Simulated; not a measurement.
# Mn4Ge4Ho4, RPBE: a self-consistent calculation at fixed positions

Program: an electronic-structure code (development build), plane waves with its own PAW datasets. The cell is strained, with displaced atoms. It was generated, and needn't be a real material.

## Input

Lengths are in Å, energies in eV and positions fractional. Keys for the starting density, mixing and convergence are left out.

```yaml
crystal:
  lattice:
    - [6.994708, 0.06615, 0.022346]
    - [0.038627, 4.174875, 0.006758]
    - [0.025848, 0.013387, 8.075317]
  atoms:
    - { symbol: Mn, position: [0.148455, 0.241643, 0.073998] }
    - { symbol: Mn, position: [0.364142, 0.734462, 0.55293] }
    - { symbol: Mn, position: [0.644592, 0.204422, 0.416882] }
    - { symbol: Mn, position: [0.848355, 0.716859, 0.942162] }
    - { symbol: Ge, position: [0.26002, 0.177377, 0.377045] }
    - { symbol: Ge, position: [0.26224, 0.77574, 0.926589] }
    - { symbol: Ge, position: [0.740342, 0.245783, 0.109655] }
    - { symbol: Ge, position: [0.755044, 0.776457, 0.614733] }
    - { symbol: Ho, position: [0.021385, 0.24786, 0.680156] }
    - { symbol: Ho, position: [0.456473, 0.763611, 0.176084] }
    - { symbol: Ho, position: [0.531769, 0.264789, 0.841311] }
    - { symbol: Ho, position: [0.942171, 0.688777, 0.344304] }
kpoints:
  mp_grid: { grid: [3, 4, 3], shift: [0.0, 0.5, 0.5] }
magnetization:
  spin_polarized: false
scf:
  occupations: { method: fermi_dirac }
  lower_state_search: "off"
hamiltonian:
  pseudopotentials: { kind: paw }
  xc: rpbe
basis:
  ecutwfc: 420
```

## Result

- Free energy: -78129.3792 eV per cell, -6510.7816 eV per atom (its zero depends on the PAW datasets)
- Energy extrapolated to zero smearing: -78127.8890 eV per cell
- Valence electrons: 200
- k-points at the start of the run: 18
- Spin: not polarised

Electrons near each atom are the smooth valence density's integral over a sphere (radii in Å: Mn 1.40, Ge 1.40, Ho 1.40). The spheres may overlap, only waves up to 11 Å⁻¹ are summed, and the values aren't ionic charges.

| Atom | Electrons |
|---|---|
| Mn 1 | 14.37 |
| Mn 2 | 14.20 |
| Mn 3 | 14.35 |
| Mn 4 | 14.25 |
| Ge 5 | 13.12 |
| Ge 6 | 13.22 |
| Ge 7 | 13.17 |
| Ge 8 | 13.17 |
| Ho 9 | 18.96 |
| Ho 10 | 19.19 |
| Ho 11 | 19.04 |
| Ho 12 | 19.08 |

Long-wave Fourier components of the smooth valence density, as the integral over the cell of the density times exp(-iG·r), in electrons:

| h k l | d, Å | Re | Im |
|---|---|---|---|
| 0 0 1 | 8.075 | 3.04 | -6.39 |
| 1 0 0 | 6.994 | -3.90 | 3.55 |
| 1 0 1 | 5.303 | -9.23 | 0.35 |
| 1 0 -1 | 5.270 | -2.36 | -7.89 |
| 0 1 0 | 4.174 | 3.44 | -0.05 |
| 0 0 2 | 4.038 | 10.2 | 3.69 |
| 0 1 1 | 3.713 | 4.75 | -5.90 |
| 0 1 -1 | 3.703 | -11.8 | -1.65 |
| 1 1 0 | 3.614 | -7.65 | -8.06 |
| 1 -1 0 | 3.555 | -7.71 | -4.15 |
| 1 0 2 | 3.506 | -0.42 | -7.36 |
| 2 0 0 | 3.497 | -1.15 | 10.4 |
| 1 0 -2 | 3.487 | -1.81 | 0.26 |
| 1 1 1 | 3.306 | 6.54 | 2.72 |

This state isn't known to be the ground state. Spin polarisation was switched off, and a magnetic state may lie much lower.
